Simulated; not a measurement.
# Ba2P2O6, r2SCAN: a self-consistent calculation at fixed positions

Program: an electronic-structure code (development build), plane waves with its own PAW datasets. The cell is a known structure type with other elements put in, at an estimated volume. It was generated, and needn't be a real material.

## Input

Lengths are in Å, energies in eV and positions fractional. Keys for the starting density, mixing and convergence are left out.

```yaml
crystal:
  lattice:
    - [5.610945, 0.0, 0.0]
    - [-2.805472, 4.859223, 0.0]
    - [-2.805472, 1.619737, 6.509487]
  atoms:
    - { symbol: Ba, position: [0.0, 0.0, 0.0] }
    - { symbol: Ba, position: [0.5, 0.5, 0.5] }
    - { symbol: P, position: [0.25, 0.75, 0.75] }
    - { symbol: P, position: [0.75, 0.25, 0.25] }
    - { symbol: O, position: [0.5019, 0.75, 0.75] }
    - { symbol: O, position: [0.25, 0.0019, 0.75] }
    - { symbol: O, position: [0.9981, 0.4981, 0.75] }
    - { symbol: O, position: [0.4981, 0.25, 0.25] }
    - { symbol: O, position: [0.75, 0.9981, 0.25] }
    - { symbol: O, position: [0.0019, 0.5019, 0.25] }
kpoints:
  mp_grid: { grid: [4, 4, 3], shift: [0.0, 0.0, 0.5] }
magnetization:
  spin_polarized: false
scf:
  occupations: { method: fermi_dirac }
  lower_state_search: "off"
hamiltonian:
  pseudopotentials: { kind: paw }
  xc: r2scan
basis:
  ecutwfc: 500
```

## Result

- Free energy: -16864.1009 eV per cell, -1686.4101 eV per atom (its zero depends on the PAW datasets)
- Energy extrapolated to zero smearing: -16864.0307 eV per cell
- Valence electrons: 66
- k-points at the start of the run: 17
- Spin: not polarised

Electrons near each atom are the smooth valence density's integral over a sphere (radii in Å: Ba 1.40, P 1.39, O 0.95). The spheres may overlap, only waves up to 11 Å⁻¹ are summed, and the values aren't ionic charges.

| Atom | Electrons |
|---|---|
| Ba 1 | 7.36 |
| Ba 2 | 7.36 |
| P 3 | 10.48 |
| P 4 | 10.48 |
| O 5 | 6.03 |
| O 6 | 6.03 |
| O 7 | 6.03 |
| O 8 | 6.03 |
| O 9 | 6.03 |
| O 10 | 6.03 |

Long-wave Fourier components of the smooth valence density, as its integral over the cell times exp(-iG·r), in electrons:

| h k l | d, Å | Re | Im |
|---|---|---|---|
| 0 1 1 | 4.350 | -4.71 | 0.00 |
| 1 0 -1 | 4.350 | -4.71 | 0.00 |
| 1 -1 0 | 4.350 | -4.71 | 0.00 |
| 0 1 -1 | 3.444 | 22.1 | 0.00 |
| 1 0 1 | 3.444 | 22.1 | 0.00 |
| 1 -1 -2 | 3.444 | 22.1 | 0.00 |
| 0 0 2 | 3.255 | -24.1 | 0.00 |
| 1 1 0 | 2.805 | -0.12 | 0.00 |
| 1 -2 -1 | 2.805 | -0.12 | 0.00 |
| 2 -1 -1 | 2.805 | -0.12 | 0.00 |
| 1 1 1 | 2.576 | 16.5 | 0.00 |
| 1 -2 0 | 2.576 | 16.5 | 0.00 |
| 1 -2 -2 | 2.576 | -16.5 | 0.00 |
| 2 -1 0 | 2.576 | -16.5 | 0.00 |

This state isn't known to be the ground state.
